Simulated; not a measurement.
# K2Zn2Cd2, PBE: a self-consistent calculation at fixed positions

Program: an electronic-structure code (development build), plane waves with its own PAW datasets. The cell is a known structure type with other elements put in, at an estimated volume. It was generated, and needn't be a real material.

## Input

Lengths are in Å, energies in eV and positions fractional. Keys for the starting density, mixing and convergence are left out.

```yaml
crystal:
  lattice:
    - [4.421588, 0.0, 0.0]
    - [-2.210794, 3.829212, 0.0]
    - [0.0, 0.0, 10.22614]
  atoms:
    - { symbol: K, position: [0.0, 0.0, 0.0] }
    - { symbol: K, position: [0.0, 0.0, 0.5] }
    - { symbol: Zn, position: [0.3333, 0.6667, 0.75] }
    - { symbol: Zn, position: [0.6666, 0.3333, 0.25] }
    - { symbol: Cd, position: [0.3333, 0.6667, 0.25] }
    - { symbol: Cd, position: [0.6666, 0.3333, 0.75] }
kpoints:
  mp_grid: { grid: [5, 5, 2], shift: [0.0, 0.0, 0.5] }
magnetization:
  spin_polarized: false
scf:
  occupations: { method: fermi_dirac }
  lower_state_search: "off"
hamiltonian:
  pseudopotentials: { kind: paw }
  xc: pbe
basis:
  ecutwfc: 420
```

## Result

- Free energy: -26221.8816 eV per cell, -4370.3136 eV per atom (its zero depends on the PAW datasets)
- Energy extrapolated to zero smearing: -26221.8118 eV per cell
- Valence electrons: 82
- k-points at the start of the run: 9
- Spin: not polarised

Electrons near each atom are the smooth valence density's integral over a sphere (radii in Å: K 1.40, Zn 1.40, Cd 1.40). The spheres may overlap, only waves up to 11 Å⁻¹ are summed, and the values aren't ionic charges.

| Atom | Electrons |
|---|---|
| K 1 | 7.86 |
| K 2 | 7.86 |
| Zn 3 | 11.25 |
| Zn 4 | 11.25 |
| Cd 5 | 18.85 |
| Cd 6 | 18.85 |

Long-wave Fourier components of the smooth valence density, as its integral over the cell times exp(-iG·r), in electrons:

| h k l | d, Å | Re | Im |
|---|---|---|---|
| 0 0 2 | 5.113 | -41.3 | 0.00 |
| 0 1 0 | 3.829 | -12.7 | 0.00 |
| 1 0 0 | 3.829 | -12.7 | -0.01 |
| 1 -1 0 | 3.829 | -12.7 | -0.01 |
| 0 1 1 | 3.586 | 9.94 | 0.00 |
| 0 1 -1 | 3.586 | -9.94 | 0.00 |
| 1 0 1 | 3.586 | -9.94 | 0.00 |
| 1 0 -1 | 3.586 | 9.94 | 0.00 |
| 1 -1 1 | 3.586 | 9.94 | 0.00 |
| 1 -1 -1 | 3.586 | -9.94 | 0.00 |
| 0 1 2 | 3.065 | 32.4 | 0.00 |
| 0 1 -2 | 3.065 | 32.4 | 0.00 |
| 1 0 2 | 3.065 | 32.4 | 0.01 |
| 1 0 -2 | 3.065 | 32.4 | 0.01 |

This state isn't known to be the ground state.
